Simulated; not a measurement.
# Zr2Ga2O8, r2SCAN: a self-consistent calculation at fixed positions

Program: an electronic-structure code (development build), plane waves with its own PAW datasets. The cell is a known structure type with other elements put in, at an estimated volume. It was generated, and needn't be a real material.

## Input

Lengths are in Å, energies in eV and positions fractional. Keys for the starting density, mixing and convergence are left out.

```yaml
crystal:
  lattice:
    - [-3.242769, 3.242769, 2.94215]
    - [3.242769, -3.242769, 2.94215]
    - [3.242769, 3.242769, -2.94215]
  atoms:
    - { symbol: Zr, position: [0.875, 0.125, 0.75] }
    - { symbol: Zr, position: [0.125, 0.875, 0.25] }
    - { symbol: Ga, position: [0.375, 0.625, 0.75] }
    - { symbol: Ga, position: [0.625, 0.375, 0.25] }
    - { symbol: O, position: [0.2603, 0.1948, 0.0655] }
    - { symbol: O, position: [0.1948, 0.6293, 0.9345] }
    - { symbol: O, position: [0.6293, 0.1948, 0.4345] }
    - { symbol: O, position: [0.1948, 0.2603, 0.5655] }
    - { symbol: O, position: [0.7397, 0.8052, 0.9345] }
    - { symbol: O, position: [0.8052, 0.7397, 0.4345] }
    - { symbol: O, position: [0.3707, 0.8052, 0.5655] }
    - { symbol: O, position: [0.8052, 0.3707, 0.0655] }
kpoints:
  mp_grid: { grid: [4, 4, 4], shift: [0.0, 0.0, 0.0] }
magnetization:
  spin_polarized: false
scf:
  occupations: { method: fermi_dirac }
  lower_state_search: "off"
hamiltonian:
  pseudopotentials: { kind: paw }
  xc: r2scan
basis:
  ecutwfc: 500
```

## Result

- Free energy: -20520.7529 eV per cell, -1710.0627 eV per atom (its zero depends on the PAW datasets)
- Energy extrapolated to zero smearing: -20520.6042 eV per cell
- Valence electrons: 98
- k-points at the start of the run: 13
- Spin: not polarised

Electrons near each atom are the smooth valence density's integral over a sphere (radii in Å: Zr 1.40, Ga 1.40, O 0.95). The spheres may overlap, only waves up to 11 Å⁻¹ are summed, and the values aren't ionic charges.

| Atom | Electrons |
|---|---|
| Zr 1 | 10.32 |
| Zr 2 | 10.32 |
| Ga 3 | 16.76 |
| Ga 4 | 16.76 |
| O 5 | 5.95 |
| O 6 | 5.95 |
| O 7 | 5.95 |
| O 8 | 5.95 |
| O 9 | 5.95 |
| O 10 | 5.95 |
| O 11 | 5.95 |
| O 12 | 5.95 |

Long-wave Fourier components of the smooth valence density, as its integral over the cell times exp(-iG·r), in electrons:

| h k l | d, Å | Re | Im |
|---|---|---|---|
| 0 1 0 | 4.358 | -4.22 | 0.00 |
| 0 1 -1 | 4.358 | 4.22 | 0.00 |
| 1 0 0 | 4.358 | -4.22 | 0.00 |
| 1 0 -1 | 4.358 | -4.22 | 0.00 |
| 1 -1 1 | 3.243 | -37.2 | 0.00 |
| 1 -1 -1 | 3.243 | 37.2 | 0.00 |
| 0 1 1 | 2.602 | -14.8 | 0.00 |
| 0 1 -2 | 2.602 | 14.8 | 0.00 |
| 1 0 1 | 2.602 | 14.8 | 0.00 |
| 1 0 -2 | 2.602 | 14.8 | 0.00 |
| 1 -2 0 | 2.602 | 14.8 | 0.00 |
| 1 -2 1 | 2.602 | 14.8 | 0.00 |
| 2 -1 0 | 2.602 | 14.8 | 0.00 |
| 2 -1 -1 | 2.602 | -14.8 | 0.00 |

This state isn't known to be the ground state.
